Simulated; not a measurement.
# Pd2ScSn, a composed functional: a self-consistent calculation at fixed positions

Program: an electronic-structure code (development build), plane waves with its own PAW datasets. The cell is a known structure type with other elements put in, then strained and with its atoms displaced. It was generated, and needn't be a real material.

## Input

Lengths are in Å, energies in eV and positions fractional. Keys for the starting density, mixing and convergence are left out.

```yaml
crystal:
  lattice:
    - [0.002818, 3.328481, 3.220233]
    - [3.364729, -0.053004, 3.276055]
    - [3.338448, 3.358023, -0.026724]
  atoms:
    - { symbol: Pd, position: [0.131487, 0.255664, 0.346051] }
    - { symbol: Pd, position: [0.619574, 0.734701, 0.815791] }
    - { symbol: Sc, position: [0.492572, 0.490769, 0.494823] }
    - { symbol: Sn, position: [0.96757, 0.024746, 0.025747] }
kpoints:
  mp_grid: { grid: [5, 5, 5], shift: [0.0, 0.0, 0.0] }
magnetization:
  spin_polarized: false
scf:
  occupations: { method: gaussian, width: 0.1448 }
  lower_state_search: "off"
hamiltonian:
  pseudopotentials: { kind: paw }
  xc: { exchange: pbe, correlation: vwn5 }
basis:
  ecutwfc: 420
```

## Result

- Free energy: -22292.3540 eV per cell, -5573.0885 eV per atom (its zero depends on the PAW datasets)
- Energy extrapolated to zero smearing: -22292.3418 eV per cell
- Valence electrons: 61
- k-points at the start of the run: 63
- Spin: not polarised

Electrons near each atom are the smooth valence density's integral over a sphere (radii in Å: Pd 1.40, Sc 1.40, Sn 1.40). The spheres may overlap, only waves up to 11 Å⁻¹ are summed, and the values aren't ionic charges.

| Atom | Electrons |
|---|---|
| Pd 1 | 17.45 |
| Pd 2 | 17.46 |
| Sc 3 | 9.69 |
| Sn 4 | 12.44 |

Long-wave Fourier components of the smooth valence density, as the integral over the cell of the density times exp(-iG·r), in electrons:

| h k l | d, Å | Re | Im |
|---|---|---|---|
| 0 1 0 | 3.893 | 0.33 | -2.03 |
| 0 0 1 | 3.852 | -0.17 | -0.59 |
| 1 1 1 | 3.811 | 7.39 | -0.51 |
| 1 0 0 | 3.806 | 1.29 | 0.95 |
| 1 0 1 | 3.369 | -8.42 | -5.94 |
| 0 1 1 | 3.350 | -6.86 | 9.43 |
| 1 1 0 | 3.261 | -1.51 | -16.9 |
| 1 -1 0 | 2.384 | 24.8 | 15.0 |
| 0 1 -1 | 2.373 | 27.5 | 9.74 |
| 1 1 2 | 2.367 | 28.6 | -4.52 |
| 1 2 1 | 2.347 | 27.8 | 5.10 |
| 1 0 -1 | 2.326 | 15.8 | 19.8 |
| 2 1 1 | 2.314 | 19.2 | 17.0 |
| 1 -1 1 | 2.044 | 0.02 | 0.73 |

This state isn't known to be the ground state.
